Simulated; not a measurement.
# Au6Sn8Li2, a composed functional: a self-consistent calculation at fixed positions

Program: an electronic-structure code (development build), plane waves with its own PAW datasets. The cell is disordered. It was generated, and needn't be a real material.

## Input

Lengths are in Å, energies in eV and positions fractional. Keys for the starting density, mixing and convergence are left out.

```yaml
crystal:
  lattice:
    - [8.462527, 0.999266, 1.437652]
    - [0.059582, 6.910183, 0.465056]
    - [0.424414, -0.648336, 7.03564]
  atoms:
    - { symbol: Au, position: [0.982423, 0.308734, 0.431964] }
    - { symbol: Au, position: [0.140279, 0.713829, 0.364566] }
    - { symbol: Sn, position: [0.030478, 0.834, 0.939643] }
    - { symbol: Sn, position: [0.430321, 0.585531, 0.048766] }
    - { symbol: Au, position: [0.403233, 0.314236, 0.731376] }
    - { symbol: Au, position: [0.196651, 0.166074, 0.061921] }
    - { symbol: Au, position: [0.41744, 0.261003, 0.311363] }
    - { symbol: Au, position: [0.195023, 0.042826, 0.61145] }
    - { symbol: Sn, position: [0.768044, 0.407772, 0.05084] }
    - { symbol: Sn, position: [0.790706, 0.686252, 0.735565] }
    - { symbol: Sn, position: [0.724454, 0.048306, 0.531265] }
    - { symbol: Sn, position: [0.490802, 0.839442, 0.366342] }
    - { symbol: Sn, position: [0.682391, 0.011133, 0.031402] }
    - { symbol: Sn, position: [0.647828, 0.472069, 0.468872] }
    - { symbol: Li, position: [0.457149, 0.907471, 0.79856] }
    - { symbol: Li, position: [0.068576, 0.429042, 0.788209] }
kpoints:
  mp_grid: { grid: [2, 3, 3], shift: [0.5, 0.5, 0.0] }
magnetization:
  spin_polarized: false
scf:
  occupations: { method: methfessel_paxton, width: 0.1015 }
  lower_state_search: "off"
hamiltonian:
  pseudopotentials: { kind: paw }
  xc:
    exchange: { pbe: { weight: 1.0, kappa: 0.611, mu: 0.1188 } }
    correlation: lda
basis:
  ecutwfc: 420
```

## Result

- Free energy: -126780.3090 eV per cell, -7923.7693 eV per atom (its zero depends on the PAW datasets)
- Energy extrapolated to zero smearing: -126780.3128 eV per cell
- Valence electrons: 232
- k-points at the start of the run: 9
- Spin: not polarised

Electrons near each atom are the smooth valence density's integral over a sphere (radii in Å: Au 1.40, Sn 1.40, Li 1.40). The spheres may overlap, only waves up to 11 Å⁻¹ are summed, and the values aren't ionic charges.

| Atom | Electrons |
|---|---|
| Au 1 | 17.71 |
| Au 2 | 17.64 |
| Sn 3 | 12.11 |
| Sn 4 | 12.18 |
| Au 5 | 17.78 |
| Au 6 | 17.69 |
| Au 7 | 17.76 |
| Au 8 | 17.73 |
| Sn 9 | 12.23 |
| Sn 10 | 12.30 |
| Sn 11 | 12.17 |
| Sn 12 | 12.27 |
| Sn 13 | 12.26 |
| Sn 14 | 12.29 |
| Li 15 | 2.62 |
| Li 16 | 2.58 |

Long-wave Fourier components of the smooth valence density, as its integral over the cell times exp(-iG·r), in electrons:

| h k l | d, Å | Re | Im |
|---|---|---|---|
| 1 0 0 | 8.355 | -11.5 | -14.9 |
| 0 0 1 | 6.905 | -17.9 | -11.8 |
| 0 1 0 | 6.852 | 6.02 | -26.1 |
| 1 0 1 | 6.007 | -9.61 | 8.90 |
| 1 1 0 | 5.716 | -4.73 | -2.93 |
| 0 1 -1 | 5.003 | 3.65 | -0.38 |
| 1 -1 0 | 4.961 | 21.5 | -25.7 |
| 1 0 -1 | 4.829 | 6.93 | -5.07 |
| 0 1 1 | 4.736 | -4.67 | 14.7 |
| 1 1 1 | 4.647 | -3.26 | -1.38 |
| 1 -1 1 | 4.397 | 33.6 | 28.8 |
| 1 1 -1 | 4.194 | 6.98 | 19.3 |
| 2 0 0 | 4.178 | -7.50 | -12.1 |
| 2 0 1 | 3.981 | -20.7 | -8.08 |

This state isn't known to be the ground state.
